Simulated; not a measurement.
# K4Ge2As4, PBE: a self-consistent calculation at fixed positions

Program: an electronic-structure code (development build), plane waves with its own PAW datasets. The cell is strained, with displaced atoms. It was generated, and needn't be a real material.

## Input

Lengths are in Å, energies in eV and positions fractional. Keys for the starting density, mixing and convergence are left out.

```yaml
crystal:
  lattice:
    - [0.013829, 0.004016, 6.579572]
    - [6.645497, -3.52823, 3.301667]
    - [6.63565, 3.53576, -3.273594]
  atoms:
    - { symbol: K, position: [0.342389, 0.999454, 0.699054] }
    - { symbol: K, position: [0.682609, 0.975181, 0.321349] }
    - { symbol: K, position: [0.141476, 0.688141, 0.02144] }
    - { symbol: K, position: [0.83734, 0.308104, 0.991674] }
    - { symbol: Ge, position: [0.233675, 0.522546, 0.485228] }
    - { symbol: Ge, position: [0.725327, 0.534298, 0.488207] }
    - { symbol: As, position: [0.302906, 0.791209, 0.417185] }
    - { symbol: As, position: [0.692685, 0.220324, 0.567577] }
    - { symbol: As, position: [0.192202, 0.417315, 0.788585] }
    - { symbol: As, position: [0.809782, 0.582944, 0.215184] }
kpoints:
  mp_grid: { grid: [4, 3, 3], shift: [0.0, 0.0, 0.5] }
magnetization:
  spin_polarized: false
scf:
  occupations: { method: fermi_dirac }
  lower_state_search: "off"
hamiltonian:
  pseudopotentials: { kind: paw }
  xc: pbe
basis:
  ecutwfc: 420
```

## Result

- Free energy: -34169.2714 eV per cell, -3416.9271 eV per atom (its zero depends on the PAW datasets)
- Energy extrapolated to zero smearing: -34169.2651 eV per cell
- Valence electrons: 124
- k-points at the start of the run: 19
- Spin: not polarised

Electrons near each atom are the smooth valence density's integral over a sphere (radii in Å: K 1.40, Ge 1.40, As 1.40). The spheres may overlap, only waves up to 11 Å⁻¹ are summed, and the values aren't ionic charges.

| Atom | Electrons |
|---|---|
| K 1 | 7.85 |
| K 2 | 7.84 |
| K 3 | 7.84 |
| K 4 | 7.83 |
| Ge 5 | 12.99 |
| Ge 6 | 12.99 |
| As 7 | 14.17 |
| As 8 | 13.99 |
| As 9 | 14.05 |
| As 10 | 14.09 |

Long-wave Fourier components of the smooth valence density, as its integral over the cell times exp(-iG·r), in electrons:

| h k l | d, Å | Re | Im |
|---|---|---|---|
| 0 1 1 | 6.641 | 31.1 | -2.32 |
| 0 0 1 | 6.242 | -33.7 | -3.56 |
| 0 1 0 | 6.237 | -32.9 | 5.35 |
| 1 1 0 | 5.906 | 1.49 | 0.32 |
| 1 0 -1 | 5.886 | -1.50 | 0.39 |
| 1 0 0 | 4.819 | 1.27 | 0.77 |
| 1 1 -1 | 4.813 | -3.20 | 1.20 |
| 1 1 1 | 3.907 | -21.8 | -0.69 |
| 1 2 0 | 3.901 | 21.4 | -3.15 |
| 1 -1 -1 | 3.893 | 21.3 | -0.43 |
| 1 0 -2 | 3.893 | -20.4 | 3.45 |
| 0 1 2 | 3.754 | -24.8 | -0.56 |
| 0 2 1 | 3.750 | -26.1 | 5.33 |
| 1 2 1 | 3.680 | 0.37 | -0.34 |

This state isn't known to be the ground state.
